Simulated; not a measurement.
# Hg2Tl4S8, r2SCAN: a self-consistent calculation at fixed positions

Program: an electronic-structure code (development build), plane waves with its own PAW datasets. The cell is a known structure type with other elements put in, at an estimated volume, with no exact symmetry. It was generated, and needn't be a real material.

## Input

Lengths are in Å, energies in eV and positions fractional. Keys for the starting density, mixing and convergence are left out.

```yaml
crystal:
  lattice:
    - [0.06130232, 4.04385561, -0.00732697]
    - [6.60136341, -1.91495104, 0.04136842]
    - [-0.46453586, 2.0372329, -12.65732407]
  atoms:
    - { symbol: Hg, position: [0.934216, 0.019951, 0.986844] }
    - { symbol: Hg, position: [0.006285, 0.496299, 0.505276] }
    - { symbol: Tl, position: [0.247491, 0.108761, 0.640395] }
    - { symbol: Tl, position: [0.79019, 0.88902, 0.368427] }
    - { symbol: Tl, position: [0.374322, 0.605106, 0.857882] }
    - { symbol: Tl, position: [0.671368, 0.395115, 0.142627] }
    - { symbol: S, position: [0.719316, 0.346523, 0.940289] }
    - { symbol: S, position: [0.387137, 0.723886, 0.047211] }
    - { symbol: S, position: [0.941596, 0.82097, 0.826609] }
    - { symbol: S, position: [0.004863, 0.170168, 0.171192] }
    - { symbol: S, position: [0.648449, 0.759908, 0.540334] }
    - { symbol: S, position: [0.353432, 0.166789, 0.446827] }
    - { symbol: S, position: [0.890061, 0.440552, 0.687181] }
    - { symbol: S, position: [0.106077, 0.62853, 0.333205] }
kpoints:
  mp_grid: { grid: [5, 3, 2], shift: [0.5, 0.5, 0.5] }
magnetization:
  spin_polarized: false
scf:
  occupations: { method: fermi_dirac }
  lower_state_search: "off"
hamiltonian:
  pseudopotentials: { kind: paw }
  xc: r2scan
basis:
  ecutwfc: 500
```

## Result

- Free energy: -80733.9712 eV per cell, -5766.7122 eV per atom (its zero depends on the PAW datasets)
- Energy extrapolated to zero smearing: -80733.8698 eV per cell
- Valence electrons: 140
- k-points at the start of the run: 15
- Spin: not polarised

Electrons near each atom are the smooth valence density's integral over a sphere (radii in Å: Hg 1.40, Tl 1.40, S 1.32). The spheres may overlap, only waves up to 11 Å⁻¹ are summed, and the values aren't ionic charges.

| Atom | Electrons |
|---|---|
| Hg 1 | 18.62 |
| Hg 2 | 18.70 |
| Tl 3 | 11.16 |
| Tl 4 | 11.31 |
| Tl 5 | 11.31 |
| Tl 6 | 11.24 |
| S 7 | 5.22 |
| S 8 | 5.22 |
| S 9 | 5.40 |
| S 10 | 5.30 |
| S 11 | 5.34 |
| S 12 | 5.22 |
| S 13 | 5.23 |
| S 14 | 5.33 |

Long-wave Fourier components of the smooth valence density, as its integral over the cell times exp(-iG·r), in electrons:

| h k l | d, Å | Re | Im |
|---|---|---|---|
| 0 0 1 | 12.651 | -0.66 | 3.02 |
| 0 1 0 | 6.623 | -5.05 | 0.98 |
| 0 0 2 | 6.325 | 32.0 | 3.87 |
| 0 1 -1 | 5.979 | 15.1 | -1.29 |
| 0 1 1 | 5.762 | 10.4 | -4.64 |
| 0 1 -2 | 4.680 | 26.8 | -4.14 |
| 0 1 2 | 4.475 | -21.0 | 3.21 |
| 0 0 3 | 4.217 | -2.42 | 2.33 |
| 1 0 0 | 3.861 | 25.3 | 8.98 |
| 1 0 1 | 3.850 | 6.39 | 8.22 |
| 1 -1 1 | 3.799 | 16.4 | 12.0 |
| 1 -1 0 | 3.780 | 7.12 | 5.44 |
| 0 1 -3 | 3.632 | 37.1 | -0.16 |
| 1 0 -1 | 3.553 | -20.2 | 9.16 |

This state isn't known to be the ground state.
